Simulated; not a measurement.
# Sb4Ti2, PBEsol: a self-consistent calculation at fixed positions

Program: an electronic-structure code (development build), plane waves with its own PAW datasets. The cell is strained, with displaced atoms. It was generated, and needn't be a real material.

## Input

Lengths are in Å, energies in eV and positions fractional. Keys for the starting density, mixing and convergence are left out.

```yaml
crystal:
  lattice:
    - [-3.334483, 3.288144, 2.770937]
    - [3.440163, -3.211434, 2.804099]
    - [3.329012, 3.205962, -2.683124]
  atoms:
    - { symbol: Sb, position: [0.635862, 0.159948, 0.793078] }
    - { symbol: Sb, position: [0.167672, 0.357197, 0.490921] }
    - { symbol: Sb, position: [0.337232, 0.868178, 0.228233] }
    - { symbol: Sb, position: [0.787543, 0.651323, 0.471902] }
    - { symbol: Ti, position: [0.239882, 0.263718, 0.972167] }
    - { symbol: Ti, position: [0.7716, 0.749069, 0.993567] }
kpoints:
  mp_grid: { grid: [4, 4, 4], shift: [0.0, 0.5, 0.5] }
magnetization:
  spin_polarized: false
scf:
  occupations: { method: gaussian, width: 0.086 }
  lower_state_search: "off"
hamiltonian:
  pseudopotentials: { kind: paw }
  xc: pbesol
basis:
  ecutwfc: 420
```

## Result

- Free energy: -30581.9398 eV per cell, -5096.9900 eV per atom (its zero depends on the PAW datasets)
- Energy extrapolated to zero smearing: -30581.9357 eV per cell
- Valence electrons: 84
- k-points at the start of the run: 32
- Spin: not polarised

Electrons near each atom are the smooth valence density's integral over a sphere (radii in Å: Sb 1.40, Ti 1.40). The spheres may overlap, only waves up to 11 Å⁻¹ are summed, and the values aren't ionic charges.

| Atom | Electrons |
|---|---|
| Sb 1 | 13.29 |
| Sb 2 | 13.23 |
| Sb 3 | 13.26 |
| Sb 4 | 13.25 |
| Ti 5 | 11.07 |
| Ti 6 | 11.11 |

Long-wave Fourier components of the smooth valence density, as its integral over the cell times exp(-iG·r), in electrons:

| h k l | d, Å | Re | Im |
|---|---|---|---|
| 1 -1 0 | 4.690 | 7.85 | -1.96 |
| 0 0 1 | 4.679 | 0.49 | -0.97 |
| 0 1 0 | 4.380 | -0.80 | -0.83 |
| 1 0 0 | 4.286 | -3.20 | -0.03 |
| 1 0 -1 | 4.225 | 5.92 | 1.96 |
| 0 1 -1 | 4.172 | -4.37 | -1.12 |
| 1 -1 -1 | 3.383 | 3.42 | -2.98 |
| 1 -1 1 | 3.246 | 0.57 | -1.84 |
| 1 1 -1 | 2.785 | 19.5 | 3.52 |
| 0 1 1 | 2.691 | 25.0 | -1.28 |
| 1 -2 0 | 2.666 | -27.8 | -5.75 |
| 1 0 1 | 2.633 | -17.0 | -1.37 |
| 2 -1 -1 | 2.622 | -23.3 | -6.73 |
| 2 -1 0 | 2.602 | 26.5 | 6.85 |

This state isn't known to be the ground state.
